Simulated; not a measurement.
# Cl2Ga4, r2SCAN: a self-consistent calculation at fixed positions

Program: an electronic-structure code (development build), plane waves with its own PAW datasets. The cell is a known structure type with other elements put in, at an estimated volume. It was generated, and needn't be a real material.

## Input

Lengths are in Å, energies in eV and positions fractional. Keys for the starting density, mixing and convergence are left out.

```yaml
crystal:
  lattice:
    - [0.0, 5.076383, 0.0]
    - [0.0, -2.538191, 4.683874]
    - [4.413454, 2.538191, 0.0]
  atoms:
    - { symbol: Cl, position: [0.0, 0.0, 0.0] }
    - { symbol: Cl, position: [0.25, 0.5, 0.5] }
    - { symbol: Ga, position: [0.67, 0.0, 0.66] }
    - { symbol: Ga, position: [0.33, 0.0, 0.34] }
    - { symbol: Ga, position: [0.58, 0.5, 0.84] }
    - { symbol: Ga, position: [0.92, 0.5, 0.16] }
kpoints:
  mp_grid: { grid: [5, 4, 4], shift: [0.0, 0.5, 0.5] }
magnetization:
  spin_polarized: false
scf:
  occupations: { method: gaussian, width: 0.0604 }
  lower_state_search: "off"
hamiltonian:
  pseudopotentials: { kind: paw }
  xc: r2scan
basis:
  ecutwfc: 500
```

## Result

- Free energy: -17328.4714 eV per cell, -2888.0786 eV per atom (its zero depends on the PAW datasets)
- Energy extrapolated to zero smearing: -17328.4706 eV per cell
- Valence electrons: 66
- k-points at the start of the run: 40
- Spin: not polarised

Electrons near each atom are the smooth valence density's integral over a sphere (radii in Å: Cl 1.28, Ga 1.40). The spheres may overlap, only waves up to 11 Å⁻¹ are summed, and the values aren't ionic charges.

| Atom | Electrons |
|---|---|
| Cl 1 | 6.29 |
| Cl 2 | 6.29 |
| Ga 3 | 11.81 |
| Ga 4 | 11.81 |
| Ga 5 | 11.81 |
| Ga 6 | 11.81 |

Long-wave Fourier components of the smooth valence density, as its integral over the cell times exp(-iG·r), in electrons:

| h k l | d, Å | Re | Im |
|---|---|---|---|
| 1 0 0 | 3.983 | -5.28 | 5.28 |
| 1 -1 0 | 3.983 | -5.29 | -5.29 |
| 1 0 1 | 3.983 | -5.27 | -5.27 |
| 1 -1 1 | 3.983 | -5.28 | 5.28 |
| 0 1 1 | 3.212 | -12.4 | 0.00 |
| 0 1 -1 | 3.212 | -12.4 | 0.00 |
| 1 1 0 | 2.547 | -5.14 | -5.14 |
| 1 -2 0 | 2.547 | -5.14 | 5.14 |
| 1 -2 1 | 2.547 | -5.13 | -5.13 |
| 1 1 1 | 2.547 | -5.13 | 5.13 |
| 1 0 -1 | 2.457 | 18.5 | 18.5 |
| 1 0 2 | 2.457 | 18.5 | -18.5 |
| 1 -1 2 | 2.457 | 18.5 | 18.5 |
| 1 -1 -1 | 2.457 | 18.5 | -18.5 |

This state isn't known to be the ground state.
